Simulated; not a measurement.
# Bi3La, PBE: a self-consistent calculation at fixed positions

Program: an electronic-structure code (development build), plane waves with its own PAW datasets. The cell is a known structure type with other elements put in, at an estimated volume. It was generated, and needn't be a real material.

## Input

Lengths are in Å, energies in eV and positions fractional. Keys for the starting density, mixing and convergence are left out.

```yaml
crystal:
  lattice:
    - [5.000525, 0.0, 0.0]
    - [0.0, 5.000525, 0.0]
    - [0.0, 0.0, 5.000525]
  atoms:
    - { symbol: Bi, position: [0.0, 0.5, 0.5] }
    - { symbol: Bi, position: [0.5, 0.0, 0.5] }
    - { symbol: Bi, position: [0.5, 0.5, 0.0] }
    - { symbol: La, position: [0.0, 0.0, 0.0] }
kpoints:
  mp_grid: { grid: [4, 4, 4], shift: [0.5, 0.5, 0.5] }
magnetization:
  spin_polarized: false
scf:
  occupations: { method: fermi_dirac }
  lower_state_search: "off"
hamiltonian:
  pseudopotentials: { kind: paw }
  xc: pbe
basis:
  ecutwfc: 420
```

## Result

- Free energy: -43442.0837 eV per cell, -10860.5209 eV per atom (its zero depends on the PAW datasets)
- Energy extrapolated to zero smearing: -43442.0672 eV per cell
- Valence electrons: 56
- k-points at the start of the run: 4
- Spin: not polarised

Electrons near each atom are the smooth valence density's integral over a sphere (radii in Å: Bi 1.40, La 1.40). The spheres may overlap, only waves up to 11 Å⁻¹ are summed, and the values aren't ionic charges.

| Atom | Electrons |
|---|---|
| Bi 1 | 12.83 |
| Bi 2 | 12.83 |
| Bi 3 | 12.83 |
| La 4 | 8.18 |

Long-wave Fourier components of the smooth valence density, as its integral over the cell times exp(-iG·r), in electrons:

| h k l | d, Å | Re | Im |
|---|---|---|---|
| 0 0 1 | 5.000 | -4.32 | 0.00 |
| 0 1 0 | 5.000 | -4.32 | 0.00 |
| 1 0 0 | 5.000 | -4.32 | 0.00 |
| 0 1 1 | 3.536 | -4.23 | 0.00 |
| 0 1 -1 | 3.536 | -4.23 | 0.00 |
| 1 0 1 | 3.536 | -4.23 | 0.00 |
| 1 0 -1 | 3.536 | -4.23 | 0.00 |
| 1 1 0 | 3.536 | -4.23 | 0.00 |
| 1 -1 0 | 3.536 | -4.23 | 0.00 |
| 1 1 1 | 2.887 | 26.3 | 0.00 |
| 1 1 -1 | 2.887 | 26.3 | 0.00 |
| 1 -1 1 | 2.887 | 26.3 | 0.00 |
| 1 -1 -1 | 2.887 | 26.3 | 0.00 |
| 0 0 2 | 2.500 | 21.6 | 0.00 |

This state isn't known to be the ground state.
